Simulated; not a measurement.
# Se4As4Ni4, a composed functional: a self-consistent calculation at fixed positions

Program: an electronic-structure code (development build), plane waves with its own PAW datasets. The cell is a known structure type with other elements put in, at an estimated volume. It was generated, and needn't be a real material.

## Input

Lengths are in Å, energies in eV and positions fractional. Keys for the starting density, mixing and convergence are left out.

```yaml
crystal:
  lattice:
    - [5.92307, 0.0, 0.0]
    - [0.0, 5.92307, 0.0]
    - [0.0, 0.0, 5.92307]
  atoms:
    - { symbol: Se, position: [0.645, 0.645, 0.645] }
    - { symbol: Se, position: [0.855, 0.355, 0.145] }
    - { symbol: Se, position: [0.145, 0.855, 0.355] }
    - { symbol: Se, position: [0.355, 0.145, 0.855] }
    - { symbol: As, position: [0.41, 0.41, 0.41] }
    - { symbol: As, position: [0.09, 0.59, 0.91] }
    - { symbol: As, position: [0.91, 0.09, 0.59] }
    - { symbol: As, position: [0.59, 0.91, 0.09] }
    - { symbol: Ni, position: [0.0, 0.0, 0.0] }
    - { symbol: Ni, position: [0.5, 0.0, 0.5] }
    - { symbol: Ni, position: [0.5, 0.5, 0.0] }
    - { symbol: Ni, position: [0.0, 0.5, 0.5] }
kpoints:
  mp_grid: { grid: [3, 3, 3], shift: [0.5, 0.5, 0.5] }
magnetization:
  spin_polarized: false
scf:
  occupations: { method: fermi_dirac, width: 0.0403 }
  lower_state_search: "off"
hamiltonian:
  pseudopotentials: { kind: paw }
  xc: { exchange: slater, correlation: pbe }
basis:
  ecutwfc: 420
```

## Result

- Free energy: -63303.2160 eV per cell, -5275.2680 eV per atom (its zero depends on the PAW datasets)
- Energy extrapolated to zero smearing: -63303.1884 eV per cell
- Valence electrons: 196
- k-points at the start of the run: 4
- Spin: not polarised

Electrons near each atom are the smooth valence density's integral over a sphere (radii in Å: Se 1.40, As 1.40, Ni 1.38). The spheres may overlap, only waves up to 11 Å⁻¹ are summed, and the values aren't ionic charges.

| Atom | Electrons |
|---|---|
| Se 1 | 15.12 |
| Se 2 | 15.12 |
| Se 3 | 15.12 |
| Se 4 | 15.12 |
| As 5 | 13.98 |
| As 6 | 13.98 |
| As 7 | 13.98 |
| As 8 | 13.98 |
| Ni 9 | 17.82 |
| Ni 10 | 17.82 |
| Ni 11 | 17.82 |
| Ni 12 | 17.82 |

Long-wave Fourier components of the smooth valence density, as its integral over the cell times exp(-iG·r), in electrons:

| h k l | d, Å | Re | Im |
|---|---|---|---|
| 0 1 1 | 4.188 | 0.00 | -3.27 |
| 0 1 -1 | 4.188 | 0.00 | -3.27 |
| 1 0 1 | 4.188 | 0.00 | -3.27 |
| 1 0 -1 | 4.188 | 0.00 | 3.27 |
| 1 1 0 | 4.188 | 0.00 | -3.27 |
| 1 -1 0 | 4.188 | 0.00 | -3.27 |
| 1 1 1 | 3.420 | 20.9 | -16.3 |
| 1 1 -1 | 3.420 | 20.9 | 16.3 |
| 1 -1 1 | 3.420 | 20.9 | 16.3 |
| 1 -1 -1 | 3.420 | 20.9 | -16.3 |
| 0 0 2 | 2.962 | 60.1 | 0.00 |
| 0 2 0 | 2.962 | 60.1 | 0.00 |
| 2 0 0 | 2.962 | 60.1 | 0.00 |
| 0 1 2 | 2.649 | 0.00 | -4.29 |

This state isn't known to be the ground state.
